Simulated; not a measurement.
# Ir2YSi2, a composed functional: a self-consistent calculation at fixed positions

Program: an electronic-structure code (development build), plane waves with its own PAW datasets. The cell is a known structure type with other elements put in, at an estimated volume. It was generated, and needn't be a real material.

## Input

Lengths are in Å, energies in eV and positions fractional. Keys for the starting density, mixing and convergence are left out.

```yaml
crystal:
  lattice:
    - [0.0, 4.23251, 0.0]
    - [4.23251, 0.0, 0.0]
    - [2.116255, 2.116255, -4.917775]
  atoms:
    - { symbol: Ir, position: [0.75, 0.25, 0.5] }
    - { symbol: Ir, position: [0.25, 0.75, 0.5] }
    - { symbol: "Y", position: [0.0, 0.0, 0.0] }
    - { symbol: Si, position: [0.375, 0.375, 0.25] }
    - { symbol: Si, position: [0.625, 0.625, 0.75] }
kpoints:
  mp_grid: { grid: [3, 3, 2], shift: [0, 0, 0] }
magnetization:
  spin_polarized: false
scf:
  occupations: { method: fermi_dirac }
hamiltonian:
  pseudopotentials: { kind: paw }
  xc:
    exchange: pbe
    correlation: pbe
    exx: { coeff: 0.176, omega: 0.106 }
basis:
  ecutwfc: 420
```

## Result

The hybrid ran on the mesh above. Its free energy and density were then corrected to a 5×5×4 mesh, by adding the change that a PBE run showed between the two meshes.

- Free energy: -29001.2769 eV per cell, -5800.2554 eV per atom (its zero depends on the PAW datasets)
- Valence electrons: 53
- k-points at the start of the run: 8
- Spin: not polarised

Electrons near each atom are the smooth valence density's integral over a sphere (radii in Å: Ir 1.40, Y 1.40, Si 1.40). The spheres may overlap, only waves up to 11 Å⁻¹ are summed, and the values aren't ionic charges.

| Atom | Electrons |
|---|---|
| Ir 1 | 16.13 |
| Ir 2 | 16.13 |
| Y 3 | 8.75 |
| Si 4 | 3.83 |
| Si 5 | 3.83 |

Long-wave Fourier components of the smooth valence density, as its integral over the cell times exp(-iG·r), in electrons:

| h k l | d, Å | Re | Im |
|---|---|---|---|
| 0 0 1 | 4.918 | -19.6 | 0.00 |
| 0 1 0 | 3.888 | 4.07 | 0.00 |
| 0 1 1 | 3.888 | 4.07 | 0.00 |
| 1 0 0 | 3.888 | 4.07 | 0.00 |
| 1 0 1 | 3.888 | 4.07 | 0.00 |
| 1 1 1 | 2.993 | -12.7 | 0.00 |
| 1 -1 0 | 2.993 | -12.7 | 0.00 |
| 0 1 2 | 2.592 | 5.16 | 0.00 |
| 0 1 -1 | 2.592 | 5.16 | 0.00 |
| 1 0 2 | 2.592 | 5.16 | 0.00 |
| 1 0 -1 | 2.592 | 5.16 | 0.00 |
| 1 1 0 | 2.557 | 20.8 | 0.00 |
| 1 1 2 | 2.557 | 20.8 | 0.00 |
| 1 -1 1 | 2.557 | 20.8 | 0.00 |

This state isn't known to be the ground state.
